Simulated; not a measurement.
# Fe4P2O10, revPBE +U: a self-consistent calculation at fixed positions

Program: an electronic-structure code (development build), plane waves with its own PAW datasets. The cell matches entry 1545075 of the Crystallography Open Database, at 1.000 times its volume per atom.

## Input

Lengths are in Å, energies in eV and positions fractional. Keys for the starting density, mixing and convergence are left out.

```yaml
crystal:
  lattice:
    - [-2.67824747, 2.67824747, 6.25136044]
    - [2.67824747, -2.67824747, 6.25136044]
    - [2.67824747, 2.67824747, -6.25136044]
  atoms:
    - { symbol: Fe, position: [0.5, 0.5, 0.0], spin: 4.0 }
    - { symbol: Fe, position: [0.5, 0.0, 0.0], spin: -4.0 }
    - { symbol: Fe, position: [0.0, 0.5, 0.5], spin: 4.0 }
    - { symbol: Fe, position: [0.5, 0.5, 0.5], spin: -4.0 }
    - { symbol: P, position: [0.875, 0.125, 0.75] }
    - { symbol: P, position: [0.125, 0.875, 0.25] }
    - { symbol: O, position: [0.2947, 0.808, 0.4867] }
    - { symbol: O, position: [0.808, 0.8213, 0.5133] }
    - { symbol: O, position: [0.8213, 0.808, 0.0133] }
    - { symbol: O, position: [0.808, 0.2947, 0.9867] }
    - { symbol: O, position: [0.7053, 0.192, 0.5133] }
    - { symbol: O, position: [0.192, 0.7053, 0.0133] }
    - { symbol: O, position: [0.1787, 0.192, 0.9867] }
    - { symbol: O, position: [0.192, 0.1787, 0.4867] }
    - { symbol: O, position: [0.625, 0.375, 0.25] }
    - { symbol: O, position: [0.375, 0.625, 0.75] }
kpoints:
  mp_grid: { grid: [4, 4, 5], shift: [0.5, 0.5, 0.0] }
magnetization:
  spin_polarized: true
scf:
  occupations: { method: fermi_dirac, width: 0.0761 }
hamiltonian:
  pseudopotentials: { kind: paw }
  xc: revpbe
  hubbard:
    projectors: all-electron-ortho-atomic
    sites: [{ species: Fe, l: d, u: 4.71, j: 0.97 }]
basis:
  ecutwfc: 420
```

## Result

- Free energy: -25134.8868 eV per cell, -1570.9304 eV per atom (its zero depends on the PAW datasets)
- Energy extrapolated to zero smearing: -25134.8704 eV per cell
- Valence electrons: 134
- k-points at the start of the run: 40
- Spin: collinear
- Total spin moment of the cell: about 0.0 μB

Electrons near each atom are the smooth valence density's integral over a sphere (radii in Å: Fe 1.40, P 1.39, O 0.95). The spheres may overlap, only waves up to 11 Å⁻¹ are summed, and the values aren't ionic charges. The spin moments are the program's own, from other spheres that don't overlap.

| Atom | Electrons | Spin moment, μB |
|---|---|---|
| Fe 1 | 15.53 | 3.74 |
| Fe 2 | 15.54 | -3.72 |
| Fe 3 | 15.54 | 3.72 |
| Fe 4 | 15.53 | -3.74 |
| P 5 | 10.15 | 0.00 |
| P 6 | 10.15 | 0.00 |
| O 7 | 5.98 | -0.07 |
| O 8 | 5.98 | 0.07 |
| O 9 | 5.98 | -0.07 |
| O 10 | 5.98 | 0.07 |
| O 11 | 5.98 | -0.07 |
| O 12 | 5.98 | 0.07 |
| O 13 | 5.98 | -0.07 |
| O 14 | 5.98 | 0.07 |
| O 15 | 5.72 | 0.00 |
| O 16 | 5.72 | 0.00 |

Long-wave Fourier components of the smooth valence density, as its integral over the cell times exp(-iG·r), in electrons:

| h k l | d, Å | Re | Im |
|---|---|---|---|
| 1 0 -1 | 4.924 | -21.1 | 0.00 |
| 0 1 0 | 4.924 | -21.1 | 0.00 |
| 0 1 -1 | 4.924 | 21.1 | 0.00 |
| 1 0 0 | 4.924 | -21.1 | 0.00 |
| 2 1 -2 | 3.289 | -35.4 | 0.00 |
| 1 2 -2 | 3.289 | -35.4 | 0.00 |
| 1 2 -1 | 3.289 | -35.4 | 0.00 |
| 2 1 -1 | 3.289 | 35.4 | 0.00 |
| 2 0 -1 | 3.239 | 15.1 | 0.00 |
| 1 1 -2 | 3.239 | -15.1 | 0.00 |
| 0 2 -1 | 3.239 | -15.1 | 0.00 |
| 1 1 0 | 3.239 | 15.1 | 0.00 |
| 2 2 -2 | 3.126 | 37.3 | 0.00 |
| 1 -1 1 | 2.678 | -11.0 | 0.00 |

This state isn't known to be the ground state.
